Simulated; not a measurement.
# SmNi2Sn2, PBE: a self-consistent calculation at fixed positions

Program: an electronic-structure code (development build), plane waves with its own PAW datasets. The cell is strained, with displaced atoms. It was generated, and needn't be a real material.

## Input

Lengths are in Å, energies in eV and positions fractional. Keys for the starting density, mixing and convergence are left out.

```yaml
crystal:
  lattice:
    - [-0.032367, 4.359808, 0.032108]
    - [4.291497, -0.032367, -0.05901]
    - [2.197364, 2.126831, -5.049452]
  atoms:
    - { symbol: Sm, position: [0.065389, 0.007884, 0.985827] }
    - { symbol: Ni, position: [0.778719, 0.251272, 0.473103] }
    - { symbol: Ni, position: [0.218232, 0.730301, 0.495708] }
    - { symbol: Sn, position: [0.389074, 0.359319, 0.233451] }
    - { symbol: Sn, position: [0.606603, 0.633305, 0.749853] }
kpoints:
  mp_grid: { grid: [5, 5, 4], shift: [0.5, 0.0, 0.0] }
magnetization:
  spin_polarized: false
scf:
  occupations: { method: gaussian, width: 0.1328 }
  lower_state_search: "off"
hamiltonian:
  pseudopotentials: { kind: paw }
  xc: pbe
basis:
  ecutwfc: 420
```

## Result

- Free energy: -31968.6738 eV per cell, -6393.7348 eV per atom (its zero depends on the PAW datasets)
- Energy extrapolated to zero smearing: -31968.5454 eV per cell
- Valence electrons: 80
- k-points at the start of the run: 51
- Spin: not polarised

Electrons near each atom are the smooth valence density's integral over a sphere (radii in Å: Sm 1.40, Ni 1.38, Sn 1.40). The spheres may overlap, only waves up to 11 Å⁻¹ are summed, and the values aren't ionic charges.

| Atom | Electrons |
|---|---|
| Sm 1 | 13.72 |
| Ni 2 | 17.74 |
| Ni 3 | 17.74 |
| Sn 4 | 12.74 |
| Sn 5 | 12.72 |

Long-wave Fourier components of the smooth valence density, as its integral over the cell times exp(-iG·r), in electrons:

| h k l | d, Å | Re | Im |
|---|---|---|---|
| 0 0 1 | 5.034 | -18.6 | -1.99 |
| 1 0 0 | 4.021 | 0.19 | -4.58 |
| 0 1 1 | 3.986 | -5.10 | -0.81 |
| 1 0 1 | 3.979 | -6.70 | -4.77 |
| 0 1 0 | 3.909 | -4.18 | -0.96 |
| 1 -1 0 | 3.080 | -2.70 | -1.98 |
| 1 1 1 | 3.035 | -2.11 | -6.18 |
| 0 1 2 | 2.679 | 17.8 | 2.54 |
| 1 0 -1 | 2.678 | 8.74 | -3.45 |
| 1 -1 -1 | 2.663 | 35.0 | -7.18 |
| 1 0 2 | 2.641 | 18.7 | -0.30 |
| 1 1 2 | 2.610 | 32.5 | 4.65 |
| 0 1 -1 | 2.609 | 21.1 | -1.48 |
| 1 -1 1 | 2.594 | 30.4 | -0.81 |

This state isn't known to be the ground state.
